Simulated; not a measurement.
# NCd4As3, r2SCAN: a self-consistent calculation at fixed positions

Program: an electronic-structure code (development build), plane waves with its own PAW datasets. The cell is a known structure type with other elements put in, at an estimated volume, with no exact symmetry. It was generated, and needn't be a real material.

## Input

Lengths are in Å, energies in eV and positions fractional. Keys for the starting density, mixing and convergence are left out.

```yaml
crystal:
  lattice:
    - [3.97066897, 0.0176867, 0.02698971]
    - [-1.97001679, 3.55457582, -0.01229232]
    - [-1.90595637, 1.18278369, 11.05880653]
  atoms:
    - { symbol: "N", position: [0.521127, 0.48331, 0.495989] }
    - { symbol: Cd, position: [0.139189, 0.948114, 0.254542] }
    - { symbol: Cd, position: [0.982254, 0.114448, 0.748719] }
    - { symbol: Cd, position: [0.272177, 0.696638, 0.91211] }
    - { symbol: Cd, position: [0.695898, 0.278793, 0.096297] }
    - { symbol: As, position: [0.225472, 0.802903, 0.692342] }
    - { symbol: As, position: [0.811827, 0.254696, 0.31222] }
    - { symbol: As, position: [0.042294, 0.045687, 0.998502] }
kpoints:
  mp_grid: { grid: [5, 5, 2], shift: [0.5, 0.0, 0.5] }
magnetization:
  spin_polarized: false
scf:
  occupations: { method: fermi_dirac }
  lower_state_search: "off"
hamiltonian:
  pseudopotentials: { kind: paw }
  xc: r2scan
basis:
  ecutwfc: 500
```

## Result

- Free energy: -48040.0506 eV per cell, -6005.0063 eV per atom (its zero depends on the PAW datasets)
- Energy extrapolated to zero smearing: -48039.9351 eV per cell
- Valence electrons: 130
- k-points at the start of the run: 25
- Spin: not polarised

Electrons near each atom are the smooth valence density's integral over a sphere (radii in Å: N 1.02, Cd 1.40, As 1.40). The spheres may overlap, only waves up to 11 Å⁻¹ are summed, and the values aren't ionic charges.

| Atom | Electrons |
|---|---|
| N 1 | 4.12 |
| Cd 2 | 19.16 |
| Cd 3 | 19.26 |
| Cd 4 | 19.21 |
| Cd 5 | 19.20 |
| As 6 | 14.52 |
| As 7 | 14.38 |
| As 8 | 14.69 |

Long-wave Fourier components of the smooth valence density, as its integral over the cell times exp(-iG·r), in electrons:

| h k l | d, Å | Re | Im |
|---|---|---|---|
| 0 0 1 | 11.071 | 30.4 | -0.68 |
| 0 0 2 | 5.536 | -22.5 | 0.98 |
| 0 0 3 | 3.690 | 24.7 | -0.49 |
| 0 1 0 | 3.543 | 28.0 | -9.74 |
| 0 1 1 | 3.484 | -14.7 | -2.45 |
| 1 0 0 | 3.467 | 29.9 | -13.4 |
| 1 -1 -1 | 3.433 | 16.8 | -3.97 |
| 1 0 -1 | 3.399 | -16.1 | -8.82 |
| 1 -1 0 | 3.391 | -15.8 | -5.28 |
| 0 1 -1 | 3.274 | 26.5 | -2.30 |
| 1 0 1 | 3.224 | 27.0 | 0.66 |
| 1 -1 -2 | 3.177 | 20.5 | 3.64 |
| 0 1 2 | 3.141 | -33.1 | -1.13 |
| 1 -1 1 | 3.080 | -28.6 | 6.38 |

This state isn't known to be the ground state.
